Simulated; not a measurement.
# TiB7N8, r2SCAN: a self-consistent calculation at fixed positions

Program: an electronic-structure code (development build), plane waves with its own PAW datasets. The cell is a crystal's, with a point defect. It was generated, and needn't be a real material.

## Input

Lengths are in Å, energies in eV and positions fractional. Keys for the starting density, mixing and convergence are left out.

```yaml
crystal:
  lattice:
    - [0.0, 3.60746564, 3.60746564]
    - [3.60746564, 0.0, 3.60746564]
    - [3.60746564, 3.60746564, 0.0]
  atoms:
    - { symbol: Ti, position: [0.0, 0.0, 0.0], spin: 2.0 }
    - { symbol: B, position: [0.0, 0.0, 0.5] }
    - { symbol: B, position: [0.0, 0.5, 0.0] }
    - { symbol: B, position: [0.0, 0.5, 0.5] }
    - { symbol: B, position: [0.5, 0.0, 0.0] }
    - { symbol: B, position: [0.5, 0.0, 0.5] }
    - { symbol: B, position: [0.5, 0.5, 0.0] }
    - { symbol: B, position: [0.5, 0.5, 0.5] }
    - { symbol: "N", position: [0.125, 0.125, 0.125] }
    - { symbol: "N", position: [0.125, 0.125, 0.625] }
    - { symbol: "N", position: [0.125, 0.625, 0.125] }
    - { symbol: "N", position: [0.125, 0.625, 0.625] }
    - { symbol: "N", position: [0.625, 0.125, 0.125] }
    - { symbol: "N", position: [0.625, 0.125, 0.625] }
    - { symbol: "N", position: [0.625, 0.625, 0.125] }
    - { symbol: "N", position: [0.625, 0.625, 0.625] }
kpoints:
  mp_grid: { grid: [4, 4, 4], shift: [0.0, 0.0, 0.0] }
magnetization:
  spin_polarized: true
scf:
  occupations: { method: gaussian, width: 0.0876 }
hamiltonian:
  pseudopotentials: { kind: paw }
  xc: r2scan
basis:
  ecutwfc: 500
total_charge: -1
```

## Result

- Free energy: -6665.9091 eV per cell, -416.6193 eV per atom (its zero depends on the PAW datasets)
- Energy extrapolated to zero smearing: -6665.9031 eV per cell
- Valence electrons: 74
- k-points at the start of the run: 8
- Spin: collinear
- Total spin moment of the cell: about 1.2 μB

Electrons near each atom are the smooth valence density's integral over a sphere (radii in Å: Ti 1.40, B 1.15, N 1.02). The spheres may overlap, only waves up to 11 Å⁻¹ are summed, and the values aren't ionic charges. The spin moments are the program's own, from other spheres that don't overlap.

| Atom | Electrons | Spin moment, μB |
|---|---|---|
| Ti 1 | 16.63 | 0.39 |
| B 2 | 4.40 | 0.03 |
| B 3 | 4.40 | 0.03 |
| B 4 | 4.40 | 0.03 |
| B 5 | 4.40 | 0.03 |
| B 6 | 4.40 | 0.03 |
| B 7 | 4.40 | 0.03 |
| B 8 | 4.36 | 0.00 |
| N 9 | 5.94 | -0.01 |
| N 10 | 5.94 | -0.01 |
| N 11 | 5.94 | -0.01 |
| N 12 | 5.58 | 0.00 |
| N 13 | 5.94 | -0.01 |
| N 14 | 5.58 | 0.00 |
| N 15 | 5.58 | 0.00 |
| N 16 | 5.58 | 0.00 |

Long-wave Fourier components of the smooth valence density, as its integral over the cell times exp(-iG·r), in electrons:

| h k l | d, Å | Re | Im |
|---|---|---|---|
| 0 0 1 | 4.165 | 7.46 | -0.11 |
| 0 1 0 | 4.165 | 7.46 | -0.11 |
| 1 0 0 | 4.165 | 7.46 | -0.11 |
| 1 1 1 | 4.165 | 7.46 | 0.11 |
| 0 1 1 | 3.607 | 6.92 | 0.00 |
| 1 0 1 | 3.607 | 6.92 | 0.00 |
| 1 1 0 | 3.607 | 6.92 | 0.00 |
| 0 1 -1 | 2.551 | 5.73 | 0.00 |
| 1 0 -1 | 2.551 | 5.73 | 0.00 |
| 1 1 2 | 2.551 | 5.73 | 0.00 |
| 1 2 1 | 2.551 | 5.73 | 0.00 |
| 1 -1 0 | 2.551 | 5.73 | 0.00 |
| 2 1 1 | 2.551 | 5.73 | 0.00 |
| 0 1 2 | 2.175 | 4.91 | -0.04 |

This state isn't known to be the ground state.
